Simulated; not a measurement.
# Ag4Se6Te2, PBE: a self-consistent calculation at fixed positions

Program: an electronic-structure code (development build), plane waves with its own PAW datasets. The cell is a known structure type with other elements put in, then strained and with its atoms displaced. It was generated, and needn't be a real material.

## Input

Lengths are in Å, energies in eV and positions fractional. Keys for the starting density, mixing and convergence are left out.

```yaml
crystal:
  lattice:
    - [3.597093, 6.083095, -0.036318]
    - [3.570742, -6.067643, 0.036315]
    - [3.363485, 0.051229, -7.312232]
  atoms:
    - { symbol: Ag, position: [0.473705, 0.93052, 0.880033] }
    - { symbol: Ag, position: [0.978573, 0.490708, 0.338696] }
    - { symbol: Se, position: [0.819393, 0.072001, 0.544071] }
    - { symbol: Se, position: [0.034726, 0.787318, 0.065646] }
    - { symbol: Ag, position: [0.158209, 0.270696, 0.909043] }
    - { symbol: Ag, position: [0.275553, 0.16644, 0.405184] }
    - { symbol: Te, position: [0.605058, 0.800251, 0.402448] }
    - { symbol: Te, position: [0.798859, 0.594565, 0.91402] }
    - { symbol: Se, position: [0.7544, 0.219449, 0.029466] }
    - { symbol: Se, position: [0.240837, 0.751748, 0.514236] }
    - { symbol: Se, position: [0.491892, 0.417475, 0.572254] }
    - { symbol: Se, position: [0.401179, 0.485692, 0.084434] }
kpoints:
  mp_grid: { grid: [3, 3, 3], shift: [0.5, 0.5, 0.5] }
magnetization:
  spin_polarized: false
scf:
  occupations: { method: cold, width: 0.0109 }
  lower_state_search: "off"
hamiltonian:
  pseudopotentials: { kind: paw }
  xc: pbe
basis:
  ecutwfc: 420
```

## Result

- Free energy: -77135.9070 eV per cell, -6427.9923 eV per atom (its zero depends on the PAW datasets)
- Energy extrapolated to zero smearing: -77135.9070 eV per cell
- Valence electrons: 204
- k-points at the start of the run: 14
- Spin: not polarised

Electrons near each atom are the smooth valence density's integral over a sphere (radii in Å: Ag 1.40, Se 1.40, Te 1.40). The spheres may overlap, only waves up to 11 Å⁻¹ are summed, and the values aren't ionic charges.

| Atom | Electrons |
|---|---|
| Ag 1 | 17.90 |
| Ag 2 | 18.01 |
| Se 3 | 15.05 |
| Se 4 | 15.21 |
| Ag 5 | 17.99 |
| Ag 6 | 18.00 |
| Te 7 | 14.26 |
| Te 8 | 14.22 |
| Se 9 | 15.06 |
| Se 10 | 15.11 |
| Se 11 | 15.12 |
| Se 12 | 15.07 |

Long-wave Fourier components of the smooth valence density, as its integral over the cell times exp(-iG·r), in electrons:

| h k l | d, Å | Re | Im |
|---|---|---|---|
| 0 0 1 | 7.312 | 2.88 | -8.40 |
| 1 -1 0 | 6.075 | -2.01 | 6.26 |
| 0 1 0 | 5.742 | -9.81 | -5.40 |
| 1 0 0 | 5.737 | -4.69 | -9.44 |
| 1 0 1 | 5.655 | 5.95 | -5.78 |
| 0 1 1 | 5.612 | -5.10 | 9.75 |
| 1 -1 1 | 4.700 | -7.87 | -6.55 |
| 1 -1 -1 | 4.645 | 1.63 | -11.4 |
| 0 1 -1 | 3.883 | -11.7 | -16.2 |
| 1 0 -1 | 3.866 | 12.5 | 21.5 |
| 1 0 2 | 3.792 | 3.85 | 4.00 |
| 0 1 2 | 3.764 | 9.30 | 7.29 |
| 0 0 2 | 3.656 | 69.8 | 30.9 |
| 1 1 1 | 3.582 | 0.64 | 3.04 |

This state isn't known to be the ground state.
